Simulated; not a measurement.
# S4AuMo2, a composed functional: a self-consistent calculation at fixed positions

Program: an electronic-structure code (development build), plane waves with its own PAW datasets. The cell is a known structure type with other elements put in, at an estimated volume. It was generated, and needn't be a real material.

## Input

Lengths are in Å, energies in eV and positions fractional. Keys for the starting density, mixing and convergence are left out.

```yaml
crystal:
  lattice:
    - [0.0, 3.2565297, 0.0]
    - [5.98674174, 0.0, 0.0]
    - [-2.69526136, 1.62826485, -5.86445112]
  atoms:
    - { symbol: S, position: [0.3675, 0.9726, 0.265] }
    - { symbol: S, position: [0.6325, 0.0274, 0.735] }
    - { symbol: Au, position: [0.0, 0.0, 0.0] }
    - { symbol: S, position: [0.8938, 0.4493, 0.2124] }
    - { symbol: S, position: [0.1062, 0.5507, 0.7876] }
    - { symbol: Mo, position: [0.2561, 0.6904, 0.4878] }
    - { symbol: Mo, position: [0.7439, 0.3096, 0.5122] }
kpoints:
  mp_grid: { grid: [6, 4, 3], shift: [0.5, 0.0, 0.5] }
magnetization:
  spin_polarized: false
scf:
  occupations: { method: fermi_dirac, width: 0.133 }
  lower_state_search: "off"
hamiltonian:
  pseudopotentials: { kind: paw }
  xc: { exchange: { rpw86: 0.55, rpbe: 0.45 }, correlation: pbe }
basis:
  ecutwfc: 420
```

## Result

- Free energy: -26810.1943 eV per cell, -3830.0278 eV per atom (its zero depends on the PAW datasets)
- Energy extrapolated to zero smearing: -26810.1124 eV per cell
- Valence electrons: 71
- k-points at the start of the run: 36
- Spin: not polarised

Electrons near each atom are the smooth valence density's integral over a sphere (radii in Å: S 1.32, Au 1.40, Mo 1.40). The spheres may overlap, only waves up to 11 Å⁻¹ are summed, and the values aren't ionic charges.

| Atom | Electrons |
|---|---|
| S 1 | 5.59 |
| S 2 | 5.59 |
| Au 3 | 18.21 |
| S 4 | 5.63 |
| S 5 | 5.63 |
| Mo 6 | 12.81 |
| Mo 7 | 12.81 |

Long-wave Fourier components of the smooth valence density, as its integral over the cell times exp(-iG·r), in electrons:

| h k l | d, Å | Re | Im |
|---|---|---|---|
| 0 0 1 | 5.864 | -5.56 | 0.00 |
| 0 1 0 | 5.440 | 8.03 | 0.00 |
| 0 1 -1 | 5.221 | 20.9 | 0.00 |
| 0 1 1 | 3.351 | 17.5 | 0.00 |
| 0 1 -2 | 3.199 | 8.89 | 0.00 |
| 1 0 0 | 3.138 | 12.1 | 0.00 |
| 1 0 1 | 3.138 | 12.1 | 0.00 |
| 0 2 -1 | 2.990 | 19.3 | 0.00 |
| 0 0 2 | 2.932 | 16.9 | 0.00 |
| 1 1 0 | 2.860 | 19.8 | 0.00 |
| 1 -1 1 | 2.860 | 19.8 | 0.00 |
| 0 2 0 | 2.720 | 8.32 | 0.00 |
| 0 2 -2 | 2.610 | -7.89 | 0.00 |
| 1 1 1 | 2.595 | -8.56 | 0.00 |

This state isn't known to be the ground state.
